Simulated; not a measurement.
# Sb2Co2Cs2PdCl4, r2SCAN: a self-consistent calculation at fixed positions

Program: an electronic-structure code (development build), plane waves with its own PAW datasets. The cell is a stack of two films. It was generated, and needn't be a real material.

## Input

Lengths are in Å, energies in eV and positions fractional. Keys for the starting density, mixing and convergence are left out.

```yaml
crystal:
  lattice:
    - [4.261551, -0.022172, -0.022634]
    - [-1.003753, 7.168311, 0.106404]
    - [-0.06235, 0.176053, 12.496274]
  atoms:
    - { symbol: Sb, position: [0.724331, 0.687802, 0.074922] }
    - { symbol: Sb, position: [0.031082, 0.232746, 0.037948] }
    - { symbol: Co, position: [0.508153, 0.303818, 0.185892] }
    - { symbol: Co, position: [0.379538, 0.962226, 0.049418] }
    - { symbol: Cs, position: [0.161931, 0.104202, 0.821932] }
    - { symbol: Cs, position: [0.13195, 0.578703, 0.463356] }
    - { symbol: Pd, position: [0.653089, 0.121762, 0.463778] }
    - { symbol: Cl, position: [0.699761, 0.354635, 0.646376] }
    - { symbol: Cl, position: [0.692618, 0.927697, 0.654625] }
    - { symbol: Cl, position: [0.636771, 0.898636, 0.310054] }
    - { symbol: Cl, position: [0.615876, 0.336034, 0.322278] }
kpoints:
  mp_grid: { grid: [4, 3, 2], shift: [0.5, 0.0, 0.5] }
magnetization:
  spin_polarized: false
scf:
  occupations: { method: fermi_dirac }
  lower_state_search: "off"
hamiltonian:
  pseudopotentials: { kind: paw }
  xc: r2scan
basis:
  ecutwfc: 500
```

## Result

- Free energy: -45953.5531 eV per cell, -4177.5957 eV per atom (its zero depends on the PAW datasets)
- Energy extrapolated to zero smearing: -45953.3753 eV per cell
- Valence electrons: 128
- k-points at the start of the run: 12
- Spin: not polarised

Electrons near each atom are the smooth valence density's integral over a sphere (radii in Å: Sb 1.40, Co 1.39, Cs 1.40, Pd 1.40, Cl 1.28). The spheres may overlap, only waves up to 11 Å⁻¹ are summed, and the values aren't ionic charges.

| Atom | Electrons |
|---|---|
| Sb 1 | 12.84 |
| Sb 2 | 13.03 |
| Co 3 | 17.08 |
| Co 4 | 16.17 |
| Cs 5 | 6.73 |
| Cs 6 | 6.70 |
| Pd 7 | 16.98 |
| Cl 8 | 6.17 |
| Cl 9 | 6.18 |
| Cl 10 | 6.14 |
| Cl 11 | 6.87 |

Long-wave Fourier components of the smooth valence density, as its integral over the cell times exp(-iG·r), in electrons:

| h k l | d, Å | Re | Im |
|---|---|---|---|
| 0 0 1 | 12.492 | 14.3 | -30.0 |
| 0 1 0 | 7.161 | 21.6 | -28.4 |
| 0 1 1 | 6.289 | -2.87 | 9.37 |
| 0 0 2 | 6.246 | 25.3 | -24.4 |
| 0 1 -1 | 6.138 | 12.7 | -1.04 |
| 0 1 2 | 4.774 | 14.6 | 8.12 |
| 0 1 -2 | 4.643 | 13.2 | 0.69 |
| 1 0 0 | 4.217 | -28.1 | 19.9 |
| 0 0 3 | 4.164 | 4.86 | -31.5 |
| 1 0 -1 | 4.003 | -2.41 | -40.2 |
| 1 0 1 | 3.988 | 9.74 | 2.04 |
| 1 -1 0 | 3.886 | -11.6 | -9.15 |
| 1 -1 -1 | 3.733 | 33.5 | -10.4 |
| 1 -1 1 | 3.689 | 10.8 | -7.11 |

This state isn't known to be the ground state.
